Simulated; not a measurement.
# SiWO6Sr2, PBEsol: a self-consistent calculation at fixed positions

Program: an electronic-structure code (development build), plane waves with its own PAW datasets. The cell is a slab in vacuum. It was generated, and needn't be a real material.

## Input

Lengths are in Å, energies in eV and positions fractional. Keys for the starting density, mixing and convergence are left out.

```yaml
crystal:
  lattice:
    - [5.569882, 0.0, 0.0]
    - [-2.88182, 4.708057, 0.0]
    - [0.0, 0.0, 13.224115]
  atoms:
    - { symbol: Si, position: [0.704501, 0.29367, 0.213576] }
    - { symbol: W, position: [0.031372, 0.945078, 0.042143] }
    - { symbol: O, position: [0.838455, 0.132973, 0.138533] }
    - { symbol: O, position: [0.404335, 0.13326, 0.134676] }
    - { symbol: O, position: [0.534167, 0.429792, 0.293492] }
    - { symbol: O, position: [0.000134, 0.432543, 0.284777] }
    - { symbol: O, position: [0.530602, 0.974056, 0.291366] }
    - { symbol: O, position: [0.855694, 0.590161, 0.133718] }
    - { symbol: Sr, position: [0.363963, 0.625759, 0.127015] }
    - { symbol: Sr, position: [0.015276, 0.937266, 0.298319] }
kpoints:
  mp_grid: { grid: [4, 4, 1], shift: [0.0, 0.5, 0.0] }
magnetization:
  spin_polarized: false
scf:
  occupations: { method: fermi_dirac }
  lower_state_search: "off"
hamiltonian:
  pseudopotentials: { kind: paw }
  xc: pbesol
basis:
  ecutwfc: 420
```

## Result

- Free energy: -21225.3138 eV per cell, -2122.5314 eV per atom (its zero depends on the PAW datasets)
- Energy extrapolated to zero smearing: -21225.0694 eV per cell
- Valence electrons: 74
- k-points at the start of the run: 8
- Spin: not polarised

Electrons near each atom are the smooth valence density's integral over a sphere (radii in Å: Si 1.40, W 1.40, O 0.95, Sr 1.40). The spheres may overlap, only waves up to 11 Å⁻¹ are summed, and the values aren't ionic charges.

| Atom | Electrons |
|---|---|
| Si 1 | 6.76 |
| W 2 | 12.07 |
| O 3 | 5.66 |
| O 4 | 5.65 |
| O 5 | 5.55 |
| O 6 | 5.64 |
| O 7 | 5.53 |
| O 8 | 5.70 |
| Sr 9 | 8.05 |
| Sr 10 | 7.98 |

Long-wave Fourier components of the smooth valence density, as its integral over the cell times exp(-iG·r), in electrons:

| h k l | d, Å | Re | Im |
|---|---|---|---|
| 0 0 1 | 13.224 | 24.7 | -53.7 |
| 0 0 2 | 6.612 | -16.9 | -19.3 |
| 1 -1 0 | 4.837 | 3.99 | -7.59 |
| 1 0 0 | 4.751 | 8.25 | 2.22 |
| 0 1 0 | 4.708 | 8.68 | 0.08 |
| 1 -1 1 | 4.543 | 1.62 | -1.82 |
| 1 -1 -1 | 4.543 | 9.04 | -5.41 |
| 1 0 1 | 4.471 | 10.7 | -3.08 |
| 1 0 -1 | 4.471 | 3.65 | -0.03 |
| 0 1 1 | 4.435 | 4.15 | 0.93 |
| 0 1 -1 | 4.435 | 9.31 | 5.00 |
| 0 0 3 | 4.408 | 3.76 | -3.00 |
| 1 -1 2 | 3.904 | 8.29 | -1.38 |
| 1 -1 -2 | 3.904 | 9.35 | -1.93 |

This state isn't known to be the ground state.
